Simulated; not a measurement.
# Sm2N6C3, PBE +U: a self-consistent calculation at fixed positions

Program: an electronic-structure code (development build), plane waves with its own PAW datasets. The cell is a known structure type with other elements put in, then strained and with its atoms displaced. It was generated, and needn't be a real material.

## Input

Lengths are in Å, energies in eV and positions fractional. Keys for the starting density, mixing and convergence are left out.

```yaml
crystal:
  lattice:
    - [3.484258, 2.111301, 5.028906]
    - [-3.374819, 2.019879, 4.992592]
    - [-0.024454, -3.654785, 4.834462]
  atoms:
    - { symbol: Sm, position: [0.170715, 0.176928, 0.160448], spin: 5.0 }
    - { symbol: Sm, position: [0.831195, 0.826973, 0.827542], spin: 5.0 }
    - { symbol: "N", position: [0.818672, 0.407035, 0.009162] }
    - { symbol: "N", position: [0.014905, 0.82093, 0.408967] }
    - { symbol: "N", position: [0.413943, 0.008495, 0.81113] }
    - { symbol: "N", position: [0.984527, 0.596655, 0.182523] }
    - { symbol: "N", position: [0.597421, 0.176527, 0.995691] }
    - { symbol: "N", position: [0.181663, 0.982296, 0.597151] }
    - { symbol: C, position: [0.302354, 0.002241, 0.702354] }
    - { symbol: C, position: [0.701426, 0.305821, 0.990221] }
    - { symbol: C, position: [0.999708, 0.709903, 0.291107] }
kpoints:
  mp_grid: { grid: [3, 4, 4], shift: [0.5, 0.5, 0.5] }
magnetization:
  spin_polarized: true
scf:
  occupations: { method: fermi_dirac }
hamiltonian:
  pseudopotentials: { kind: paw }
  xc: pbe
  hubbard:
    sites: [{ species: Sm, l: f, u_eff: 3.95 }]
    projectors: all-electron-ortho-atomic
basis:
  ecutwfc: 420
```

## Result

- Free energy: -19549.9937 eV per cell, -1777.2722 eV per atom (its zero depends on the PAW datasets)
- Energy extrapolated to zero smearing: -19549.9832 eV per cell
- Valence electrons: 74
- k-points at the start of the run: 24
- Spin: collinear
- Total spin moment of the cell: about 10.0 μB

Electrons near each atom are the smooth valence density's integral over a sphere (radii in Å: Sm 1.40, N 1.02, C 1.06). The spheres may overlap, only waves up to 11 Å⁻¹ are summed, and the values aren't ionic charges. The spin moments are the program's own, from other spheres that don't overlap.

| Atom | Electrons | Spin moment, μB |
|---|---|---|
| Sm 1 | 13.59 | 4.96 |
| Sm 2 | 13.64 | 4.90 |
| N 3 | 5.31 | -0.02 |
| N 4 | 5.31 | -0.02 |
| N 5 | 5.44 | -0.01 |
| N 6 | 5.38 | -0.02 |
| N 7 | 5.28 | -0.02 |
| N 8 | 5.27 | -0.02 |
| C 9 | 5.26 | 0.00 |
| C 10 | 5.09 | 0.00 |
| C 11 | 5.16 | 0.00 |

Long-wave Fourier components of the smooth valence density, as its integral over the cell times exp(-iG·r), in electrons:

| h k l | d, Å | Re | Im |
|---|---|---|---|
| 1 0 0 | 5.602 | 18.8 | 0.26 |
| 0 1 0 | 5.454 | 18.3 | 0.30 |
| 0 0 1 | 5.221 | 18.9 | 0.71 |
| 1 1 1 | 4.945 | -12.7 | -0.56 |
| 1 1 0 | 4.668 | -13.8 | 0.26 |
| 0 1 1 | 4.550 | -13.7 | -0.37 |
| 1 0 1 | 4.523 | -12.6 | -0.06 |
| 1 -1 0 | 3.428 | 5.82 | -21.8 |
| 1 0 -1 | 3.367 | 6.19 | 21.2 |
| 0 1 -1 | 3.291 | 5.58 | -22.0 |
| 2 1 1 | 3.207 | -4.99 | 0.24 |
| 1 2 1 | 3.160 | -3.94 | -0.36 |
| 1 1 2 | 3.025 | -3.66 | 0.06 |
| 1 -1 -1 | 2.894 | -3.19 | 0.31 |

This state isn't known to be the ground state. An open f shell has many self-consistent states, and a run often ends in a higher one.
